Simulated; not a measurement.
# B4Yb2, r2SCAN: a self-consistent calculation at fixed positions

Program: an electronic-structure code (development build), plane waves with its own PAW datasets. The cell is a known structure type with other elements put in, at an estimated volume. It was generated, and needn't be a real material.

## Input

Lengths are in Å, energies in eV and positions fractional. Keys for the starting density, mixing and convergence are left out.

```yaml
crystal:
  lattice:
    - [0.0, 5.531882, 0.0]
    - [-1.596918, 2.765941, 3.701281]
    - [1.596918, 2.765941, 3.701281]
  atoms:
    - { symbol: B, position: [0.08335, 0.25005, 0.24995] }
    - { symbol: B, position: [0.58335, 0.75005, 0.74995] }
    - { symbol: B, position: [0.41665, 0.25005, 0.24995] }
    - { symbol: B, position: [0.91665, 0.75005, 0.74995] }
    - { symbol: Yb, position: [0.0, 0.0, 0.0], spin: 1.0 }
    - { symbol: Yb, position: [0.5, 0.5, 0.5], spin: -1.0 }
kpoints:
  mp_grid: { grid: [4, 6, 6], shift: [0.5, 0.0, 0.0] }
magnetization:
  spin_polarized: true
  magnetic_field: 31.52
scf:
  occupations: { method: gaussian, width: 0.0252 }
hamiltonian:
  pseudopotentials: { kind: paw }
  xc: r2scan
basis:
  ecutwfc: 500
```

## Result

- Free energy: -28240.7624 eV per cell, -4706.7937 eV per atom (its zero depends on the PAW datasets)
- Energy extrapolated to zero smearing: -28240.7612 eV per cell
- Valence electrons: 60
- k-points at the start of the run: 72 (the crystal's symmetry wasn't imposed)
- Spin: collinear
- Total spin moment of the cell: about 0.0 μB

Electrons near each atom are the smooth valence density's integral over a sphere (radii in Å: B 1.15, Yb 1.40). The spheres may overlap, only waves up to 11 Å⁻¹ are summed, and the values aren't ionic charges. The spin moments are the program's own, from other spheres that don't overlap.

| Atom | Electrons | Spin moment, μB |
|---|---|---|
| B 1 | 3.15 | 0.00 |
| B 2 | 3.15 | 0.00 |
| B 3 | 3.15 | 0.00 |
| B 4 | 3.15 | 0.00 |
| Yb 5 | 22.36 | 0.55 |
| Yb 6 | 22.36 | -0.55 |

Long-wave Fourier components of the smooth valence density, as its integral over the cell times exp(-iG·r), in electrons:

| h k l | d, Å | Re | Im |
|---|---|---|---|
| 0 1 1 | 3.701 | 29.2 | 0.00 |
| 1 0 1 | 2.766 | 28.6 | 0.00 |
| 1 1 0 | 2.766 | 28.6 | 0.00 |
| 2 1 1 | 2.766 | 28.6 | 0.00 |
| 1 0 -1 | 2.216 | 27.6 | 0.00 |
| 1 1 2 | 2.216 | 27.6 | 0.00 |
| 1 2 1 | 2.216 | 27.6 | 0.00 |
| 1 -1 0 | 2.216 | 27.6 | 0.00 |
| 2 0 0 | 2.216 | 27.6 | 0.00 |
| 2 2 2 | 2.216 | 27.6 | 0.00 |
| 0 2 2 | 1.851 | 22.7 | 0.00 |
| 0 1 -1 | 1.597 | 17.9 | 0.00 |
| 3 1 2 | 1.597 | 17.8 | 0.00 |
| 3 2 1 | 1.597 | 17.8 | 0.00 |

A later search on this cell and these settings reached a state 1.4 meV per atom lower, so the state above isn't the ground state.
